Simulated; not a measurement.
# Pb2Ni3S2, r2SCAN +U: a self-consistent calculation at fixed positions

Program: an electronic-structure code (development build), plane waves with its own PAW datasets. The cell matches entry 9000048 of the Crystallography Open Database, at 1.015 times its volume per atom.

## Input

Lengths are in Å, energies in eV and positions fractional. Keys for the starting density, mixing and convergence are left out.

```yaml
crystal:
  lattice:
    - [5.60337562, 0.0, 0.0]
    - [2.80168781, 4.852668, 0.0]
    - [2.80168781, 1.61755265, 4.57513208]
  atoms:
    - { symbol: Pb, position: [0.0, 0.0, 0.0] }
    - { symbol: Pb, position: [0.5, 0.5, 0.5] }
    - { symbol: Ni, position: [0.5, 0.0, 0.0], spin: 2.0 }
    - { symbol: Ni, position: [0.0, 0.5, 0.0], spin: 2.0 }
    - { symbol: Ni, position: [0.0, 0.0, 0.5], spin: 2.0 }
    - { symbol: S, position: [0.285, 0.285, 0.285] }
    - { symbol: S, position: [0.715, 0.715, 0.715] }
kpoints:
  mp_grid: { grid: [4, 4, 4], shift: [0.0, 0.0, 0.0] }
magnetization:
  spin_polarized: true
scf:
  occupations: { method: fermi_dirac }
hamiltonian:
  pseudopotentials: { kind: paw }
  xc: r2scan
  hubbard:
    projectors: all-electron-ortho-atomic
    sites: [{ species: Ni, l: d, u: 4.37, j: 0.74 }]
basis:
  ecutwfc: 500
```

## Result

- Free energy: -43187.2535 eV per cell, -6169.6076 eV per atom (its zero depends on the PAW datasets)
- Energy extrapolated to zero smearing: -43187.2351 eV per cell
- Valence electrons: 94
- k-points at the start of the run: 13
- Spin: collinear
- Total spin moment of the cell: about 1.6 μB

Electrons near each atom are the smooth valence density's integral over a sphere (radii in Å: Pb 1.40, Ni 1.38, S 1.32). The spheres may overlap, only waves up to 11 Å⁻¹ are summed, and the values aren't ionic charges. The spin moments are the program's own, from other spheres that don't overlap.

| Atom | Electrons | Spin moment, μB |
|---|---|---|
| Pb 1 | 11.98 | 0.01 |
| Pb 2 | 12.05 | -0.08 |
| Ni 3 | 17.69 | 0.71 |
| Ni 4 | 17.69 | 0.71 |
| Ni 5 | 17.69 | 0.71 |
| S 6 | 5.42 | -0.09 |
| S 7 | 5.42 | -0.09 |

Long-wave Fourier components of the smooth valence density, as its integral over the cell times exp(-iG·r), in electrons:

| h k l | d, Å | Re | Im |
|---|---|---|---|
| 1 1 1 | 4.575 | -42.3 | 0.00 |
| 1 0 0 | 4.575 | 13.9 | 0.00 |
| 0 0 1 | 4.575 | 13.9 | 0.00 |
| 0 1 0 | 4.575 | 13.9 | 0.00 |
| 0 1 1 | 3.962 | -3.09 | 0.00 |
| 1 0 1 | 3.962 | -3.09 | 0.00 |
| 1 1 0 | 3.962 | -3.09 | 0.00 |
| 1 1 2 | 2.802 | 3.54 | 0.00 |
| 1 2 1 | 2.802 | 3.54 | 0.00 |
| 2 1 1 | 2.802 | 3.54 | 0.00 |
| 1 0 -1 | 2.802 | 5.26 | 0.00 |
| 0 1 -1 | 2.802 | 5.26 | 0.00 |
| 1 -1 0 | 2.802 | 5.26 | 0.00 |
| 1 2 2 | 2.389 | 8.96 | 0.00 |

This state isn't known to be the ground state.
